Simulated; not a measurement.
# HoRh2B2, r2SCAN: a self-consistent calculation at fixed positions

Program: an electronic-structure code (development build), plane waves with its own PAW datasets. The cell is a known structure type with other elements put in, at an estimated volume. It was generated, and needn't be a real material.

## Input

Lengths are in Å, energies in eV and positions fractional. Keys for the starting density, mixing and convergence are left out.

```yaml
crystal:
  lattice:
    - [0.0, 3.680081, 0.0]
    - [3.680081, 0.0, 0.0]
    - [1.84004, 1.84004, -4.532503]
  atoms:
    - { symbol: Ho, position: [0.0, 0.0, 0.0] }
    - { symbol: Rh, position: [0.75, 0.25, 0.5] }
    - { symbol: Rh, position: [0.25, 0.75, 0.5] }
    - { symbol: B, position: [0.377, 0.377, 0.246] }
    - { symbol: B, position: [0.623, 0.623, 0.754] }
kpoints:
  mp_grid: { grid: [5, 5, 4], shift: [0.0, 0.0, 0.5] }
magnetization:
  spin_polarized: false
scf:
  occupations: { method: fermi_dirac }
  lower_state_search: standard
hamiltonian:
  pseudopotentials: { kind: paw }
  xc: r2scan
basis:
  ecutwfc: 500
```

## Result

- Free energy: -24474.7219 eV per cell, -4894.9444 eV per atom (its zero depends on the PAW datasets)
- Valence electrons: 61
- Spin: not polarised

Electrons near each atom are the smooth valence density's integral over a sphere (radii in Å: Ho 1.40, Rh 1.40, B 1.15). The spheres may overlap, only waves up to 11 Å⁻¹ are summed, and the values aren't ionic charges.

| Atom | Electrons |
|---|---|
| Ho 1 | 19.09 |
| Rh 2 | 16.94 |
| Rh 3 | 16.94 |
| B 4 | 2.98 |
| B 5 | 2.98 |

Long-wave Fourier components of the smooth valence density, as its integral over the cell times exp(-iG·r), in electrons:

| h k l | d, Å | Re | Im |
|---|---|---|---|
| 0 0 1 | 4.532 | -10.5 | 0.00 |
| 0 1 0 | 3.410 | 12.4 | 0.00 |
| 0 1 1 | 3.410 | 12.4 | 0.00 |
| 1 0 0 | 3.410 | 12.4 | 0.00 |
| 1 0 1 | 3.410 | 12.4 | 0.00 |
| 1 1 1 | 2.602 | -4.46 | 0.00 |
| 1 -1 0 | 2.602 | -4.46 | 0.00 |
| 0 1 2 | 2.335 | 12.1 | 0.00 |
| 0 1 -1 | 2.335 | 12.1 | 0.00 |
| 1 0 2 | 2.335 | 12.1 | 0.00 |
| 1 0 -1 | 2.335 | 12.1 | 0.00 |
| 0 0 2 | 2.266 | 25.0 | 0.00 |
| 1 -1 1 | 2.257 | 26.5 | 0.00 |
| 1 -1 -1 | 2.257 | 26.5 | 0.00 |

This state isn't known to be the ground state.
